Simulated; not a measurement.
# Pb2F2Br2, r2SCAN: a self-consistent calculation at fixed positions

Program: an electronic-structure code (development build), plane waves with its own PAW datasets. The cell is strained, with displaced atoms. It was generated, and needn't be a real material.

## Input

Lengths are in Å, energies in eV and positions fractional. Keys for the starting density, mixing and convergence are left out.

```yaml
crystal:
  lattice:
    - [4.139037, -0.089338, -0.029194]
    - [-0.089338, 4.211542, 0.101648]
    - [-0.05301, 0.184571, 7.856273]
  atoms:
    - { symbol: Pb, position: [0.01648, 0.480477, 0.200213] }
    - { symbol: Pb, position: [0.50051, 0.019288, 0.800438] }
    - { symbol: F, position: [0.961426, 0.02818, 0.011517] }
    - { symbol: F, position: [0.515609, 0.488962, 0.999969] }
    - { symbol: Br, position: [0.993718, 0.513973, 0.652269] }
    - { symbol: Br, position: [0.541051, 0.985749, 0.333119] }
kpoints:
  mp_grid: { grid: [4, 4, 3], shift: [0.0, 0.0, 0.5] }
magnetization:
  spin_polarized: false
scf:
  occupations: { method: cold, width: 0.1142 }
  lower_state_search: "off"
hamiltonian:
  pseudopotentials: { kind: paw }
  xc: r2scan
basis:
  ecutwfc: 500
```

## Result

- Free energy: -31052.0363 eV per cell, -5175.3394 eV per atom (its zero depends on the PAW datasets)
- Energy extrapolated to zero smearing: -31052.0363 eV per cell
- Valence electrons: 56
- k-points at the start of the run: 26
- Spin: not polarised

Electrons near each atom are the smooth valence density's integral over a sphere (radii in Å: Pb 1.40, F 0.96, Br 1.40). The spheres may overlap, only waves up to 11 Å⁻¹ are summed, and the values aren't ionic charges.

| Atom | Electrons |
|---|---|
| Pb 1 | 11.73 |
| Pb 2 | 11.70 |
| F 3 | 6.69 |
| F 4 | 6.69 |
| Br 5 | 6.10 |
| Br 6 | 6.12 |

Long-wave Fourier components of the smooth valence density, as its integral over the cell times exp(-iG·r), in electrons:

| h k l | d, Å | Re | Im |
|---|---|---|---|
| 0 0 1 | 7.849 | 14.6 | -0.84 |
| 0 1 0 | 4.205 | -0.09 | -3.08 |
| 1 0 0 | 4.136 | -0.06 | 2.45 |
| 0 0 2 | 3.925 | -6.29 | -1.15 |
| 0 1 1 | 3.782 | 0.18 | 7.20 |
| 1 0 -1 | 3.678 | -0.53 | 11.8 |
| 1 0 1 | 3.641 | -0.61 | -9.45 |
| 0 1 -1 | 3.636 | 0.28 | -12.1 |
| 1 -1 0 | 3.013 | -9.81 | 2.75 |
| 0 1 2 | 2.939 | -0.66 | 12.5 |
| 1 1 0 | 2.888 | -8.76 | 1.53 |
| 1 0 -2 | 2.865 | 0.93 | 15.7 |
| 1 -1 -1 | 2.854 | 5.14 | 1.72 |
| 1 0 2 | 2.830 | -0.54 | -11.4 |

This state isn't known to be the ground state.
